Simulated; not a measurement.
# Ge12N12O6, r2SCAN: a self-consistent calculation at fixed positions

Program: an electronic-structure code (development build), plane waves with its own PAW datasets. The cell is a slab in vacuum. It was generated, and needn't be a real material.

## Input

Lengths are in Å, energies in eV and positions fractional. Keys for the starting density, mixing and convergence are left out.

```yaml
crystal:
  lattice:
    - [7.592007, 0.0, 0.0]
    - [1.596596, -5.065962, 0.0]
    - [0.0, 0.0, 21.835134]
  atoms:
    - { symbol: Ge, position: [0.539131, 0.429263, 0.072956] }
    - { symbol: Ge, position: [0.000578, 0.66896, 0.241954] }
    - { symbol: Ge, position: [0.45041, 0.935363, 0.412825] }
    - { symbol: Ge, position: [0.254103, 0.886164, 0.149501] }
    - { symbol: Ge, position: [0.708188, 0.159919, 0.318097] }
    - { symbol: Ge, position: [0.177222, 0.389508, 0.488907] }
    - { symbol: Ge, position: [0.373392, 0.991489, 0.016158] }
    - { symbol: Ge, position: [0.837438, 0.24237, 0.179086] }
    - { symbol: Ge, position: [0.308774, 0.490565, 0.354687] }
    - { symbol: Ge, position: [0.938304, 0.090464, 0.033947] }
    - { symbol: Ge, position: [0.407724, 0.337199, 0.208153] }
    - { symbol: Ge, position: [0.865829, 0.587247, 0.378819] }
    - { symbol: "N", position: [0.725674, 0.391703, 0.023322] }
    - { symbol: "N", position: [0.193854, 0.6305, 0.199315] }
    - { symbol: "N", position: [0.659898, 0.884741, 0.363508] }
    - { symbol: "N", position: [0.398932, 0.789243, 0.089477] }
    - { symbol: "N", position: [0.862588, 0.030925, 0.259238] }
    - { symbol: "N", position: [0.323787, 0.290008, 0.429495] }
    - { symbol: "N", position: [0.005666, 0.123099, 0.122242] }
    - { symbol: "N", position: [0.470934, 0.358765, 0.296324] }
    - { symbol: "N", position: [0.922356, 0.616695, 0.464615] }
    - { symbol: "N", position: [0.595003, 0.281487, 0.156393] }
    - { symbol: "N", position: [0.052158, 0.547088, 0.325893] }
    - { symbol: "N", position: [0.506444, 0.802659, 0.500607] }
    - { symbol: O, position: [0.349299, 0.327136, 0.044025] }
    - { symbol: O, position: [0.809915, 0.573092, 0.211253] }
    - { symbol: O, position: [0.264091, 0.819856, 0.385166] }
    - { symbol: O, position: [0.853061, 0.817231, 0.048132] }
    - { symbol: O, position: [0.316453, 0.071647, 0.216283] }
    - { symbol: O, position: [0.773592, 0.31133, 0.388121] }
kpoints:
  mp_grid: { grid: [3, 4, 1], shift: [0.0, 0.5, 0.0] }
magnetization:
  spin_polarized: false
scf:
  occupations: { method: fermi_dirac }
  lower_state_search: "off"
hamiltonian:
  pseudopotentials: { kind: paw }
  xc: r2scan
basis:
  ecutwfc: 500
```

## Result

- Free energy: -59646.1215 eV per cell, -1988.2040 eV per atom (its zero depends on the PAW datasets)
- Energy extrapolated to zero smearing: -59645.8480 eV per cell
- Valence electrons: 264
- k-points at the start of the run: 6
- Spin: not polarised

Electrons near each atom are the smooth valence density's integral over a sphere (radii in Å: Ge 1.40, N 1.02, O 0.95). The spheres may overlap, only waves up to 11 Å⁻¹ are summed, and the values aren't ionic charges.

| Atom | Electrons |
|---|---|
| Ge 1 | 14.18 |
| Ge 2 | 14.31 |
| Ge 3 | 13.92 |
| Ge 4 | 14.10 |
| Ge 5 | 14.31 |
| Ge 6 | 13.35 |
| Ge 7 | 13.16 |
| Ge 8 | 14.06 |
| Ge 9 | 14.09 |
| Ge 10 | 13.46 |
| Ge 11 | 14.26 |
| Ge 12 | 14.16 |
| N 13 | 4.84 |
| N 14 | 5.21 |
| N 15 | 5.02 |
| N 16 | 5.19 |
| N 17 | 5.06 |
| N 18 | 5.18 |
| N 19 | 4.98 |
| N 20 | 5.11 |
| N 21 | 4.55 |
| N 22 | 5.11 |
| N 23 | 5.02 |
| N 24 | 4.26 |
| O 25 | 5.74 |
| O 26 | 5.74 |
| O 27 | 5.75 |
| O 28 | 5.48 |
| O 29 | 5.76 |
| O 30 | 5.71 |

Long-wave Fourier components of the smooth valence density, as the integral over the cell of the density times exp(-iG·r), in electrons:

| h k l | d, Å | Re | Im |
|---|---|---|---|
| 0 0 1 | 21.835 | 8.83 | -162 |
| 0 0 2 | 10.918 | 6.05 | -0.14 |
| 0 0 3 | 7.278 | 12.2 | -49.4 |
| 1 0 0 | 7.241 | -11.0 | -11.9 |
| 1 0 1 | 6.873 | -4.20 | 7.55 |
| 1 0 -1 | 6.873 | -4.09 | 3.46 |
| 1 0 2 | 6.034 | -21.8 | -15.3 |
| 1 0 -2 | 6.034 | -6.32 | -12.0 |
| 0 0 4 | 5.459 | 3.73 | 2.55 |
| 1 0 3 | 5.133 | -15.0 | 44.6 |
| 1 0 -3 | 5.133 | -3.34 | 2.93 |
| 0 1 0 | 5.066 | -10.5 | -21.7 |
| 0 1 1 | 4.935 | 14.3 | -3.25 |
| 0 1 -1 | 4.935 | 40.8 | -28.2 |

This state isn't known to be the ground state.
